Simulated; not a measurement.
# O8W4, a composed functional: a self-consistent calculation at fixed positions

Program: an electronic-structure code (development build), plane waves with its own PAW datasets. The cell is a known structure type with other elements put in, at an estimated volume. It was generated, and needn't be a real material.

## Input

Lengths are in Å, energies in eV and positions fractional. Keys for the starting density, mixing and convergence are left out.

```yaml
crystal:
  lattice:
    - [9.46842287, 0.0, 0.0]
    - [0.01790198, 6.03227426, 0.0]
    - [-0.11541895, 0.00117085, 4.72266385]
  atoms:
    - { symbol: O, position: [0.1463, 0.7542, 0.293] }
    - { symbol: O, position: [0.8537, 0.2458, 0.707] }
    - { symbol: O, position: [0.0998, 0.9991, 0.7978] }
    - { symbol: O, position: [0.9002, 0.0009, 0.2022] }
    - { symbol: W, position: [0.9957, 0.72111, 0.99301] }
    - { symbol: W, position: [0.0043, 0.27889, 0.00699] }
    - { symbol: W, position: [0.233, 0.99203, 0.52695] }
    - { symbol: W, position: [0.767, 0.00797, 0.47305] }
    - { symbol: O, position: [0.1494, 0.2494, 0.2979] }
    - { symbol: O, position: [0.8506, 0.7506, 0.7021] }
    - { symbol: O, position: [0.3965, 0.0008, 0.2103] }
    - { symbol: O, position: [0.6035, 0.9992, 0.7897] }
kpoints:
  mp_grid: { grid: [2, 3, 4], shift: [0.0, 0.0, 0.5] }
magnetization:
  spin_polarized: false
scf:
  occupations: { method: fermi_dirac, width: 0.0139 }
  lower_state_search: "off"
hamiltonian:
  pseudopotentials: { kind: paw }
  xc: { exchange: r2scan, correlation: pbesol }
basis:
  ecutwfc: 500
```

## Result

- Free energy: -46183.8860 eV per cell, -3848.6572 eV per atom (its zero depends on the PAW datasets)
- Energy extrapolated to zero smearing: -46183.8855 eV per cell
- Valence electrons: 104
- k-points at the start of the run: 12
- Spin: not polarised

Electrons near each atom are the smooth valence density's integral over a sphere (radii in Å: O 0.95, W 1.40). The spheres may overlap, only waves up to 11 Å⁻¹ are summed, and the values aren't ionic charges.

| Atom | Electrons |
|---|---|
| O 1 | 5.69 |
| O 2 | 5.69 |
| O 3 | 5.87 |
| O 4 | 5.87 |
| W 5 | 12.47 |
| W 6 | 12.47 |
| W 7 | 12.50 |
| W 8 | 12.50 |
| O 9 | 5.70 |
| O 10 | 5.70 |
| O 11 | 5.39 |
| O 12 | 5.39 |

Long-wave Fourier components of the smooth valence density, as its integral over the cell times exp(-iG·r), in electrons:

| h k l | d, Å | Re | Im |
|---|---|---|---|
| 1 0 0 | 9.466 | 42.4 | 0.00 |
| 0 1 0 | 6.032 | 41.2 | 0.00 |
| 1 1 0 | 5.094 | -1.27 | 0.00 |
| 1 -1 0 | 5.080 | -1.99 | 0.00 |
| 2 0 0 | 4.733 | 1.31 | 0.00 |
| 0 0 1 | 4.723 | 0.54 | 0.00 |
| 1 0 -1 | 4.268 | 27.9 | 0.00 |
| 1 0 1 | 4.185 | 0.27 | 0.00 |
| 2 1 0 | 3.729 | -15.1 | 0.00 |
| 0 1 1 | 3.719 | -16.1 | 0.00 |
| 2 -1 0 | 3.718 | -14.0 | 0.00 |
| 0 1 -1 | 3.718 | -14.2 | 0.00 |
| 1 1 -1 | 3.486 | -7.02 | 0.00 |
| 1 -1 -1 | 3.482 | -6.16 | 0.00 |

This state isn't known to be the ground state.
